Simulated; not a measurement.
# LiCoO2, a composed functional: a self-consistent calculation at fixed positions

Program: an electronic-structure code (development build), plane waves with its own PAW datasets. The cell is strained, with displaced atoms. It was generated, and needn't be a real material.

## Input

Lengths are in Å, energies in eV and positions fractional. Keys for the starting density, mixing and convergence are left out.

```yaml
crystal:
  lattice:
    - [1.395061, 2.426197, -0.038771]
    - [-1.424966, 2.443463, -0.037309]
    - [0.007536, -1.696307, 4.67712]
  atoms:
    - { symbol: Li, position: [0.962286, 0.971541, 0.976651] }
    - { symbol: Co, position: [0.419846, 0.531165, 0.491802], spin: 3.0 }
    - { symbol: O, position: [0.229032, 0.248104, 0.69464] }
    - { symbol: O, position: [0.781889, 0.76669, 0.250318] }
kpoints:
  mp_grid: { grid: [5, 5, 2], shift: [0, 0, 0] }
magnetization:
  spin_polarized: true
scf:
  occupations: { method: fermi_dirac }
hamiltonian:
  pseudopotentials: { kind: paw }
  xc: { exchange: pbe, correlation: pbe, exx: { coeff: 0.157 } }
basis:
  ecutwfc: 420
```

## Result

The hybrid ran on the mesh above. Its free energy and density were then corrected to a 7×7×4 mesh, by adding the change that a PBE run showed between the two meshes.

- Free energy: -6465.0864 eV per cell, -1616.2716 eV per atom (its zero depends on the PAW datasets)
- Valence electrons: 32
- k-points at the start of the run: 26
- Spin: collinear, with every site's spin moment under 0.01 μB

Electrons near each atom are the smooth valence density's integral over a sphere (radii in Å: Li 1.40, Co 1.39, O 0.95). The spheres may overlap, only waves up to 11 Å⁻¹ are summed, and the values aren't ionic charges.

| Atom | Electrons |
|---|---|
| Li 1 | 3.64 |
| Co 2 | 18.12 |
| O 3 | 5.82 |
| O 4 | 5.78 |

Long-wave Fourier components of the smooth valence density, as its integral over the cell times exp(-iG·r), in electrons:

| h k l | d, Å | Re | Im |
|---|---|---|---|
| 0 0 1 | 4.650 | -14.1 | -0.76 |
| 1 1 -1 | 2.410 | -9.40 | -2.21 |
| 0 1 0 | 2.410 | -8.75 | 2.41 |
| 1 0 0 | 2.384 | -6.71 | -4.89 |
| 0 0 2 | 2.325 | 5.81 | -0.77 |
| 0 1 -1 | 2.325 | 5.00 | -0.99 |
| 1 0 -1 | 2.304 | 4.12 | 6.35 |
| 1 1 0 | 2.276 | 4.65 | 4.47 |
| 1 1 -2 | 2.026 | 16.5 | -0.34 |
| 0 1 1 | 1.993 | 16.6 | -0.17 |
| 1 0 1 | 1.977 | 15.0 | 6.30 |
| 0 1 -2 | 1.856 | -5.77 | 1.91 |
| 1 0 -2 | 1.847 | -5.88 | -3.93 |
| 1 1 1 | 1.806 | -4.99 | -2.16 |

This state isn't known to be the ground state.
